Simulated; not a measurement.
# Co2O4, r2SCAN: a self-consistent calculation at fixed positions

Program: an electronic-structure code (development build), plane waves with its own PAW datasets. The cell is a known structure type with other elements put in, at an estimated volume. It was generated, and needn't be a real material.

## Input

Lengths are in Å, energies in eV and positions fractional. Keys for the starting density, mixing and convergence are left out.

```yaml
crystal:
  lattice:
    - [4.3812739, 0.0, 0.0]
    - [0.0, 4.3812739, 0.0]
    - [0.0, 0.0, 2.88003775]
  atoms:
    - { symbol: Co, position: [0.0, 0.0, 0.0], spin: 5.0 }
    - { symbol: Co, position: [0.5, 0.5, 0.5], spin: 5.0 }
    - { symbol: O, position: [0.304, 0.304, 0.0] }
    - { symbol: O, position: [0.696, 0.696, 0.0] }
    - { symbol: O, position: [0.804, 0.196, 0.5] }
    - { symbol: O, position: [0.196, 0.804, 0.5] }
kpoints:
  mp_grid: { grid: [4, 4, 6], shift: [0.0, 0.0, 0.0] }
magnetization:
  spin_polarized: true
scf:
  occupations: { method: gaussian, width: 0.0331 }
hamiltonian:
  pseudopotentials: { kind: paw }
  xc: r2scan
basis:
  ecutwfc: 500
```

## Result

- Free energy: -12533.4789 eV per cell, -2088.9131 eV per atom (its zero depends on the PAW datasets)
- Energy extrapolated to zero smearing: -12533.4779 eV per cell
- Valence electrons: 58
- k-points at the start of the run: 24
- Spin: collinear
- Total spin moment of the cell: about 2.0 μB

Electrons near each atom are the smooth valence density's integral over a sphere (radii in Å: Co 1.39, O 0.95). The spheres may overlap, only waves up to 11 Å⁻¹ are summed, and the values aren't ionic charges. The spin moments are the program's own, from other spheres that don't overlap.

| Atom | Electrons | Spin moment, μB |
|---|---|---|
| Co 1 | 17.91 | 0.54 |
| Co 2 | 17.91 | 0.54 |
| O 3 | 5.66 | 0.21 |
| O 4 | 5.66 | 0.21 |
| O 5 | 5.66 | 0.21 |
| O 6 | 5.66 | 0.21 |

Long-wave Fourier components of the smooth valence density, as the integral over the cell of the density times exp(-iG·r), in electrons:

| h k l | d, Å | Re | Im |
|---|---|---|---|
| 1 1 0 | 3.098 | 27.0 | 0.00 |
| 1 -1 0 | 3.098 | 27.0 | 0.00 |
| 0 1 1 | 2.407 | 16.9 | 0.00 |
| 0 1 -1 | 2.407 | 16.9 | 0.00 |
| 1 0 1 | 2.407 | 16.9 | 0.00 |
| 1 0 -1 | 2.407 | 16.9 | 0.00 |
| 0 2 0 | 2.191 | 10.1 | 0.00 |
| 2 0 0 | 2.191 | 10.1 | 0.00 |
| 1 1 1 | 2.109 | -11.4 | 0.00 |
| 1 1 -1 | 2.109 | -11.4 | 0.00 |
| 1 -1 1 | 2.109 | 11.4 | 0.00 |
| 1 -1 -1 | 2.109 | 11.4 | 0.00 |
| 1 2 0 | 1.959 | 6.93 | 0.00 |
| 1 -2 0 | 1.959 | -6.93 | 0.00 |

This state isn't known to be the ground state.
